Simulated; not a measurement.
# O2S2La2Cu2, PBE +U: a self-consistent calculation at fixed positions

Program: an electronic-structure code (development build), plane waves with its own PAW datasets. The cell is strained, with displaced atoms. It was generated, and needn't be a real material.

## Input

Lengths are in Å, energies in eV and positions fractional. Keys for the starting density, mixing and convergence are left out.

```yaml
crystal:
  lattice:
    - [3.977759, 0.027611, 0.02843]
    - [0.027611, 3.948161, -0.009688]
    - [0.060594, -0.020648, 8.516081]
  atoms:
    - { symbol: O, position: [0.271327, 0.786916, 0.990888] }
    - { symbol: O, position: [0.736481, 0.219762, 0.00554] }
    - { symbol: S, position: [0.225701, 0.225347, 0.668606] }
    - { symbol: S, position: [0.739036, 0.771606, 0.346967] }
    - { symbol: La, position: [0.268772, 0.290961, 0.157784] }
    - { symbol: La, position: [0.786008, 0.753056, 0.858806] }
    - { symbol: Cu, position: [0.205962, 0.806257, 0.49449] }
    - { symbol: Cu, position: [0.772734, 0.227829, 0.499883] }
kpoints:
  mp_grid: { grid: [5, 5, 2], shift: [0.5, 0.0, 0.0] }
magnetization:
  spin_polarized: true
scf:
  occupations: { method: fermi_dirac }
hamiltonian:
  pseudopotentials: { kind: paw }
  xc: pbe
  hubbard:
    projectors: all-electron-ortho-atomic
    sites: [{ species: Cu, l: d, u_eff: 4.8 }]
basis:
  ecutwfc: 420
```

## Result

- Free energy: -28699.3130 eV per cell, -3587.4141 eV per atom (its zero depends on the PAW datasets)
- Energy extrapolated to zero smearing: -28699.3130 eV per cell
- Valence electrons: 84
- k-points at the start of the run: 26
- Spin: collinear, with every site's spin moment under 0.01 μB

Electrons near each atom are the smooth valence density's integral over a sphere (radii in Å: O 0.95, S 1.32, La 1.40, Cu 1.40). The spheres may overlap, only waves up to 11 Å⁻¹ are summed, and the values aren't ionic charges.

| Atom | Electrons |
|---|---|
| O 1 | 5.73 |
| O 2 | 5.73 |
| S 3 | 5.46 |
| S 4 | 5.52 |
| La 5 | 8.27 |
| La 6 | 8.40 |
| Cu 7 | 18.83 |
| Cu 8 | 18.78 |

Long-wave Fourier components of the smooth valence density, as the integral over the cell of the density times exp(-iG·r), in electrons:

| h k l | d, Å | Re | Im |
|---|---|---|---|
| 0 0 1 | 8.515 | -19.5 | -0.77 |
| 0 0 2 | 4.258 | 36.2 | 2.16 |
| 1 0 0 | 3.977 | 6.57 | 0.41 |
| 0 1 0 | 3.948 | 9.75 | -0.68 |
| 1 0 1 | 3.623 | -9.98 | 1.66 |
| 0 1 -1 | 3.588 | -4.17 | -0.06 |
| 1 0 -1 | 3.584 | -4.75 | -2.24 |
| 0 1 1 | 3.575 | -9.20 | 2.19 |
| 1 0 2 | 2.927 | -5.11 | 2.69 |
| 0 1 -2 | 2.902 | 22.2 | -1.07 |
| 0 1 2 | 2.888 | -4.28 | 1.61 |
| 1 0 -2 | 2.886 | 14.5 | 0.64 |
| 0 0 3 | 2.838 | -21.9 | -0.84 |
| 1 1 0 | 2.822 | 25.1 | 0.12 |

This state isn't known to be the ground state.
